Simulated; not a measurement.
# Rh4I4Si4, r2SCAN: a self-consistent calculation at fixed positions

Program: an electronic-structure code (development build), plane waves with its own PAW datasets. The cell is a known structure type with other elements put in, then strained and with its atoms displaced. It was generated, and needn't be a real material.

## Input

Lengths are in Å, energies in eV and positions fractional. Keys for the starting density, mixing and convergence are left out.

```yaml
crystal:
  lattice:
    - [7.427486, -0.040746, -0.023516]
    - [-0.025248, 4.618611, -0.004568]
    - [-0.025885, -0.008115, 8.323976]
  atoms:
    - { symbol: Rh, position: [0.155476, 0.245244, 0.537853] }
    - { symbol: Rh, position: [0.348501, 0.765297, 0.039247] }
    - { symbol: Rh, position: [0.677888, 0.272871, 0.957821] }
    - { symbol: Rh, position: [0.866381, 0.798301, 0.456171] }
    - { symbol: I, position: [0.483856, 0.341521, 0.305899] }
    - { symbol: I, position: [0.948652, 0.7883, 0.800134] }
    - { symbol: I, position: [0.001597, 0.272103, 0.186341] }
    - { symbol: I, position: [0.503371, 0.767016, 0.701109] }
    - { symbol: Si, position: [0.765982, 0.224339, 0.599815] }
    - { symbol: Si, position: [0.716849, 0.780863, 0.126981] }
    - { symbol: Si, position: [0.317603, 0.279315, 0.912354] }
    - { symbol: Si, position: [0.212163, 0.728002, 0.405725] }
kpoints:
  mp_grid: { grid: [3, 4, 2], shift: [0.0, 0.0, 0.0] }
magnetization:
  spin_polarized: false
scf:
  occupations: { method: fermi_dirac }
  lower_state_search: "off"
hamiltonian:
  pseudopotentials: { kind: paw }
  xc: r2scan
basis:
  ecutwfc: 500
```

## Result

- Free energy: -58321.9254 eV per cell, -4860.1604 eV per atom (its zero depends on the PAW datasets)
- Energy extrapolated to zero smearing: -58321.8044 eV per cell
- Valence electrons: 152
- k-points at the start of the run: 14
- Spin: not polarised

Electrons near each atom are the smooth valence density's integral over a sphere (radii in Å: Rh 1.40, I 1.40, Si 1.40). The spheres may overlap, only waves up to 11 Å⁻¹ are summed, and the values aren't ionic charges.

| Atom | Electrons |
|---|---|
| Rh 1 | 15.97 |
| Rh 2 | 16.01 |
| Rh 3 | 15.97 |
| Rh 4 | 16.07 |
| I 5 | 15.03 |
| I 6 | 15.03 |
| I 7 | 15.01 |
| I 8 | 15.02 |
| Si 9 | 2.94 |
| Si 10 | 2.86 |
| Si 11 | 2.94 |
| Si 12 | 3.00 |

Long-wave Fourier components of the smooth valence density, as its integral over the cell times exp(-iG·r), in electrons:

| h k l | d, Å | Re | Im |
|---|---|---|---|
| 0 0 1 | 8.324 | 0.53 | -0.13 |
| 1 0 0 | 7.427 | 1.69 | 3.75 |
| 1 0 -1 | 5.559 | -8.69 | 5.23 |
| 1 0 1 | 5.524 | -21.6 | 2.68 |
| 0 1 0 | 4.618 | -0.47 | 1.25 |
| 0 0 2 | 4.162 | 9.36 | 0.36 |
| 0 1 -1 | 4.042 | 24.4 | -10.8 |
| 0 1 1 | 4.035 | -29.6 | 9.36 |
| 1 -1 0 | 3.941 | 12.2 | 5.77 |
| 1 1 0 | 3.903 | 6.34 | -0.35 |
| 2 0 0 | 3.713 | 21.3 | 11.6 |
| 1 0 -2 | 3.640 | 18.7 | -2.71 |
| 1 0 2 | 3.621 | -12.0 | -4.35 |
| 1 -1 -1 | 3.564 | -37.9 | 0.19 |

This state isn't known to be the ground state.
